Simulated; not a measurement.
# La2Cu7CdP6, r2SCAN: a self-consistent calculation at fixed positions

Program: an electronic-structure code (development build), plane waves with its own PAW datasets. The cell is a crystal's, with a point defect. It was generated, and needn't be a real material.

## Input

Lengths are in Å, energies in eV and positions fractional. Keys for the starting density, mixing and convergence are left out.

```yaml
crystal:
  lattice:
    - [5.911529, 0.016539, -0.000847]
    - [0.016539, 5.900008, -0.011448]
    - [-0.001076, -0.014543, 7.540863]
  atoms:
    - { symbol: La, position: [0.252285, 0.25357, 0.030689] }
    - { symbol: La, position: [0.775519, 0.73425, 0.988449] }
    - { symbol: Cu, position: [0.467813, 0.005767, 0.68293] }
    - { symbol: Cu, position: [0.487276, 0.446912, 0.679175] }
    - { symbol: Cd, position: [0.018168, 0.487361, 0.669435] }
    - { symbol: Cu, position: [0.004118, 0.016514, 0.683333] }
    - { symbol: Cu, position: [0.953737, 0.978979, 0.316811] }
    - { symbol: Cu, position: [0.006565, 0.495846, 0.340964] }
    - { symbol: Cu, position: [0.534575, 0.495403, 0.324226] }
    - { symbol: Cu, position: [0.512052, 0.977726, 0.315561] }
    - { symbol: P, position: [0.749668, 0.26113, 0.864413] }
    - { symbol: P, position: [0.225049, 0.75868, 0.834575] }
    - { symbol: P, position: [0.252336, 0.726948, 0.158271] }
    - { symbol: P, position: [0.756441, 0.243185, 0.187723] }
    - { symbol: P, position: [0.208256, 0.250151, 0.509308] }
    - { symbol: P, position: [0.738219, 0.792463, 0.522959] }
kpoints:
  mp_grid: { grid: [3, 3, 3], shift: [0.5, 0.0, 0.5] }
magnetization:
  spin_polarized: false
scf:
  occupations: { method: fermi_dirac }
  lower_state_search: "off"
hamiltonian:
  pseudopotentials: { kind: paw }
  xc: r2scan
basis:
  ecutwfc: 500
```

## Result

- Free energy: -71776.5370 eV per cell, -4486.0336 eV per atom (its zero depends on the PAW datasets)
- Energy extrapolated to zero smearing: -71776.4778 eV per cell
- Valence electrons: 205
- k-points at the start of the run: 14
- Spin: not polarised

Electrons near each atom are the smooth valence density's integral over a sphere (radii in Å: La 1.40, Cu 1.40, Cd 1.40, P 1.39). The spheres may overlap, only waves up to 11 Å⁻¹ are summed, and the values aren't ionic charges.

| Atom | Electrons |
|---|---|
| La 1 | 8.25 |
| La 2 | 8.24 |
| Cu 3 | 18.68 |
| Cu 4 | 18.64 |
| Cd 5 | 19.36 |
| Cu 6 | 18.92 |
| Cu 7 | 18.85 |
| Cu 8 | 18.84 |
| Cu 9 | 18.64 |
| Cu 10 | 18.70 |
| P 11 | 4.74 |
| P 12 | 4.82 |
| P 13 | 4.68 |
| P 14 | 4.92 |
| P 15 | 5.11 |
| P 16 | 4.74 |

Long-wave Fourier components of the smooth valence density, as its integral over the cell times exp(-iG·r), in electrons:

| h k l | d, Å | Re | Im |
|---|---|---|---|
| 0 0 1 | 7.541 | -45.7 | 0.26 |
| 1 0 0 | 5.912 | 2.78 | 2.10 |
| 0 1 0 | 5.900 | 0.01 | -6.02 |
| 0 1 -1 | 4.655 | -6.46 | 2.01 |
| 1 0 -1 | 4.653 | -14.8 | -2.02 |
| 1 0 1 | 4.652 | 11.3 | 0.56 |
| 0 1 1 | 4.638 | 11.3 | 3.69 |
| 1 1 0 | 4.188 | -8.97 | 6.12 |
| 1 -1 0 | 4.164 | 6.43 | -0.32 |
| 0 0 2 | 3.770 | -65.7 | 0.02 |
| 1 1 -1 | 3.666 | 2.04 | -1.63 |
| 1 1 1 | 3.656 | 3.60 | -0.76 |
| 1 -1 1 | 3.649 | 9.47 | -1.94 |
| 1 -1 -1 | 3.642 | -5.03 | -3.77 |

This state isn't known to be the ground state.
